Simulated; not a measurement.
# PtLa, a composed functional: a self-consistent calculation at fixed positions

Program: an electronic-structure code (development build), plane waves with its own PAW datasets. The cell is a known structure type with other elements put in, then strained and with its atoms displaced. It was generated, and needn't be a real material.

## Input

Lengths are in Å, energies in eV and positions fractional. Keys for the starting density, mixing and convergence are left out.

```yaml
crystal:
  lattice:
    - [3.327826, -0.038799, -0.072899]
    - [-1.697514, 2.990212, -0.078701]
    - [-0.112011, -0.204303, 5.127408]
  atoms:
    - { symbol: Pt, position: [0.349295, 0.693695, 0.510248] }
    - { symbol: La, position: [0.003638, 0.015269, 0.038395] }
kpoints:
  mp_grid: { grid: [6, 6, 4], shift: [0.0, 0.5, 0.0] }
magnetization:
  spin_polarized: false
scf:
  occupations: { method: gaussian, width: 0.0205 }
  lower_state_search: "off"
hamiltonian:
  pseudopotentials: { kind: paw }
  xc: { exchange: rpw86, correlation: lda }
basis:
  ecutwfc: 420
```

## Result

- Free energy: -19065.3738 eV per cell, -9532.6869 eV per atom (its zero depends on the PAW datasets)
- Energy extrapolated to zero smearing: -19065.3730 eV per cell
- Valence electrons: 29
- k-points at the start of the run: 72
- Spin: not polarised

Electrons near each atom are the smooth valence density's integral over a sphere (radii in Å: Pt 1.40, La 1.40). The spheres may overlap, only waves up to 11 Å⁻¹ are summed, and the values aren't ionic charges.

| Atom | Electrons |
|---|---|
| Pt 1 | 16.86 |
| La 2 | 8.42 |

Long-wave Fourier components of the smooth valence density, as its integral over the cell times exp(-iG·r), in electrons:

| h k l | d, Å | Re | Im |
|---|---|---|---|
| 0 0 1 | 5.112 | -7.82 | -0.83 |
| 0 1 0 | 2.963 | 0.18 | 9.76 |
| 1 -1 0 | 2.932 | -2.13 | 9.16 |
| 1 0 0 | 2.868 | -2.41 | -8.60 |
| 0 1 -1 | 2.657 | 7.04 | -8.29 |
| 1 0 -1 | 2.588 | 7.90 | 8.53 |
| 0 0 2 | 2.556 | 11.8 | -2.55 |
| 1 -1 -1 | 2.544 | 8.29 | -6.31 |
| 1 -1 1 | 2.542 | 7.46 | -8.32 |
| 0 1 1 | 2.480 | 5.12 | -9.32 |
| 1 0 1 | 2.423 | 7.90 | 5.94 |
| 0 1 -2 | 2.016 | -1.62 | 6.24 |
| 1 0 -2 | 1.986 | -1.75 | -4.91 |
| 1 -1 -2 | 1.927 | -2.88 | 5.09 |

This state isn't known to be the ground state.
